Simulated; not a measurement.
# Zn3Lu, PBE: a self-consistent calculation at fixed positions

Program: an electronic-structure code (development build), plane waves with its own PAW datasets. The cell is a known structure type with other elements put in, then strained and with its atoms displaced. It was generated, and needn't be a real material.

## Input

Lengths are in Å, energies in eV and positions fractional. Keys for the starting density, mixing and convergence are left out.

```yaml
crystal:
  lattice:
    - [4.010966, -0.003017, -0.001491]
    - [-0.003017, 4.013447, -0.002549]
    - [-0.001491, -0.002549, 4.015687]
  atoms:
    - { symbol: Zn, position: [0.001752, 0.468636, 0.518103] }
    - { symbol: Zn, position: [0.485049, 0.997336, 0.529632] }
    - { symbol: Zn, position: [0.512857, 0.478962, 0.991343] }
    - { symbol: Lu, position: [0.966384, 0.035173, 0.015247] }
kpoints:
  mp_grid: { grid: [5, 5, 5], shift: [0.0, 0.0, 0.0] }
magnetization:
  spin_polarized: false
scf:
  occupations: { method: fermi_dirac }
  lower_state_search: "off"
hamiltonian:
  pseudopotentials: { kind: paw }
  xc: pbe
basis:
  ecutwfc: 420
```

## Result

- Free energy: -24689.6380 eV per cell, -6172.4095 eV per atom (its zero depends on the PAW datasets)
- Energy extrapolated to zero smearing: -24689.6041 eV per cell
- Valence electrons: 61
- k-points at the start of the run: 63
- Spin: not polarised

Electrons near each atom are the smooth valence density's integral over a sphere (radii in Å: Zn 1.40, Lu 1.40). The spheres may overlap, only waves up to 11 Å⁻¹ are summed, and the values aren't ionic charges.

| Atom | Electrons |
|---|---|
| Zn 1 | 11.39 |
| Zn 2 | 11.37 |
| Zn 3 | 11.41 |
| Lu 4 | 23.15 |

Long-wave Fourier components of the smooth valence density, as its integral over the cell times exp(-iG·r), in electrons:

| h k l | d, Å | Re | Im |
|---|---|---|---|
| 0 0 1 | 4.016 | 10.3 | 1.52 |
| 0 1 0 | 4.013 | 9.98 | -7.40 |
| 1 0 0 | 4.011 | 9.82 | 3.95 |
| 0 1 -1 | 2.841 | 8.09 | -1.87 |
| 1 -1 0 | 2.839 | 6.90 | 6.28 |
| 1 0 -1 | 2.839 | 7.44 | 7.55 |
| 0 1 1 | 2.837 | 7.82 | -4.62 |
| 1 0 1 | 2.837 | 8.33 | 2.40 |
| 1 1 0 | 2.835 | 8.59 | -2.18 |
| 1 -1 1 | 2.319 | 34.3 | 0.53 |
| 1 -1 -1 | 2.318 | 33.2 | 6.48 |
| 1 1 -1 | 2.317 | 34.9 | 5.41 |
| 1 1 1 | 2.314 | 35.4 | -0.77 |
| 0 0 2 | 2.008 | 30.9 | -5.46 |

This state isn't known to be the ground state.
